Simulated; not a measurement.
# Lu2Cl2O4H4, r2SCAN: a self-consistent calculation at fixed positions

Program: an electronic-structure code (development build), plane waves with its own PAW datasets. The cell is strained, with displaced atoms. It was generated, and needn't be a real material.

## Input

Lengths are in Å, energies in eV and positions fractional. Keys for the starting density, mixing and convergence are left out.

```yaml
crystal:
  lattice:
    - [6.219003, 0.063605, -0.015819]
    - [0.036136, 3.532449, -0.02777]
    - [-1.712117, -0.067384, 6.372033]
  atoms:
    - { symbol: Lu, position: [0.277269, 0.255321, 0.103693] }
    - { symbol: Lu, position: [0.718977, 0.751661, 0.890118] }
    - { symbol: Cl, position: [0.232239, 0.75585, 0.420208] }
    - { symbol: Cl, position: [0.771999, 0.243496, 0.581057] }
    - { symbol: O, position: [0.10447, 0.755727, 0.909187] }
    - { symbol: O, position: [0.896885, 0.247948, 0.096194] }
    - { symbol: H, position: [0.135738, 0.743408, 0.761592] }
    - { symbol: H, position: [0.873848, 0.255577, 0.235634] }
    - { symbol: O, position: [0.545091, 0.750414, 0.161582] }
    - { symbol: O, position: [0.46154, 0.255937, 0.842713] }
    - { symbol: H, position: [0.64587, 0.751443, 0.3058] }
    - { symbol: H, position: [0.353731, 0.257167, 0.699036] }
kpoints:
  mp_grid: { grid: [3, 5, 3], shift: [0.5, 0.5, 0.5] }
magnetization:
  spin_polarized: false
scf:
  occupations: { method: gaussian, width: 0.0218 }
  lower_state_search: "off"
hamiltonian:
  pseudopotentials: { kind: paw }
  xc: r2scan
basis:
  ecutwfc: 500
```

## Result

- Free energy: -34009.0780 eV per cell, -2834.0898 eV per atom (its zero depends on the PAW datasets)
- Energy extrapolated to zero smearing: -34009.0780 eV per cell
- Valence electrons: 92
- k-points at the start of the run: 23
- Spin: not polarised

Electrons near each atom are the smooth valence density's integral over a sphere (radii in Å: Lu 1.40, Cl 1.28, O 0.95, H 0.66). The spheres may overlap, only waves up to 11 Å⁻¹ are summed, and the values aren't ionic charges.

| Atom | Electrons |
|---|---|
| Lu 1 | 22.85 |
| Lu 2 | 22.83 |
| Cl 3 | 6.27 |
| Cl 4 | 6.28 |
| O 5 | 5.87 |
| O 6 | 5.92 |
| H 7 | 0.87 |
| H 8 | 1.05 |
| O 9 | 5.89 |
| O 10 | 5.89 |
| H 11 | 0.99 |
| H 12 | 0.95 |

Long-wave Fourier components of the smooth valence density, as its integral over the cell times exp(-iG·r), in electrons:

| h k l | d, Å | Re | Im |
|---|---|---|---|
| 0 0 1 | 6.367 | 39.7 | 0.46 |
| 1 0 0 | 6.001 | -8.39 | 0.06 |
| 1 0 -1 | 5.081 | 17.7 | -0.06 |
| 1 0 1 | 3.889 | -25.6 | -0.95 |
| 0 1 0 | 3.532 | -0.09 | 0.00 |
| 0 0 2 | 3.183 | 9.98 | 0.23 |
| 1 0 -2 | 3.178 | 25.8 | -0.85 |
| 0 1 -1 | 3.109 | 15.0 | -0.84 |
| 0 1 1 | 3.068 | -15.9 | -0.13 |
| 1 1 0 | 3.065 | -23.3 | 0.25 |
| 2 0 -1 | 3.038 | -20.8 | -0.44 |
| 1 -1 0 | 3.023 | 24.1 | 1.28 |
| 2 0 0 | 3.001 | -28.9 | -0.91 |
| 1 1 -1 | 2.936 | -20.1 | 0.73 |

This state isn't known to be the ground state.
